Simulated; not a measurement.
# IrSr2Cl6, PBE: a self-consistent calculation at fixed positions

Program: an electronic-structure code (development build), plane waves with its own PAW datasets. The cell is disordered. It was generated, and needn't be a real material.

## Input

Lengths are in Å, energies in eV and positions fractional. Keys for the starting density, mixing and convergence are left out.

```yaml
crystal:
  lattice:
    - [7.099427, 1.333309, 0.814253]
    - [-0.062824, 5.772878, -0.062679]
    - [-1.148819, -1.171941, 6.164131]
  atoms:
    - { symbol: Ir, position: [0.846563, 0.399199, 0.947664] }
    - { symbol: Sr, position: [0.158983, 0.418757, 0.41873] }
    - { symbol: Sr, position: [0.529184, 0.866936, 0.538589] }
    - { symbol: Cl, position: [0.550901, 0.808314, 0.030834] }
    - { symbol: Cl, position: [0.880727, 0.87164, 0.243982] }
    - { symbol: Cl, position: [0.189561, 0.768473, 0.995925] }
    - { symbol: Cl, position: [0.969105, 0.938302, 0.68288] }
    - { symbol: Cl, position: [0.580007, 0.25396, 0.226182] }
    - { symbol: Cl, position: [0.442648, 0.391465, 0.858753] }
kpoints:
  mp_grid: { grid: [3, 3, 3], shift: [0.5, 0.5, 0.0] }
magnetization:
  spin_polarized: false
scf:
  occupations: { method: fermi_dirac }
  lower_state_search: "off"
hamiltonian:
  pseudopotentials: { kind: paw }
  xc: pbe
basis:
  ecutwfc: 420
```

## Result

- Free energy: -25502.1620 eV per cell, -2833.5736 eV per atom (its zero depends on the PAW datasets)
- Energy extrapolated to zero smearing: -25501.9781 eV per cell
- Valence electrons: 79
- k-points at the start of the run: 14
- Spin: not polarised

Electrons near each atom are the smooth valence density's integral over a sphere (radii in Å: Ir 1.40, Sr 1.40, Cl 1.28). The spheres may overlap, only waves up to 11 Å⁻¹ are summed, and the values aren't ionic charges.

| Atom | Electrons |
|---|---|
| Ir 1 | 15.33 |
| Sr 2 | 7.87 |
| Sr 3 | 7.87 |
| Cl 4 | 6.15 |
| Cl 5 | 6.12 |
| Cl 6 | 6.11 |
| Cl 7 | 6.12 |
| Cl 8 | 6.17 |
| Cl 9 | 6.16 |

Long-wave Fourier components of the smooth valence density, as its integral over the cell times exp(-iG·r), in electrons:

| h k l | d, Å | Re | Im |
|---|---|---|---|
| 1 0 0 | 7.144 | 0.89 | 9.75 |
| 0 0 1 | 6.244 | 14.3 | 0.05 |
| 0 1 0 | 5.597 | -5.68 | 1.30 |
| 1 0 -1 | 4.875 | 1.15 | 7.98 |
| 1 1 0 | 4.782 | 0.82 | 0.64 |
| 0 1 -1 | 4.595 | -11.4 | -0.71 |
| 1 0 1 | 4.545 | 2.33 | 11.1 |
| 1 1 -1 | 4.226 | 2.72 | -16.6 |
| 1 -1 0 | 4.106 | -7.91 | 2.53 |
| 0 1 1 | 3.841 | -10.2 | -4.68 |
| 1 -1 1 | 3.582 | -9.17 | -11.0 |
| 2 0 0 | 3.572 | 9.22 | 3.44 |
| 1 1 1 | 3.476 | 17.9 | -5.41 |
| 1 -1 -1 | 3.297 | -11.3 | -11.4 |

This state isn't known to be the ground state.
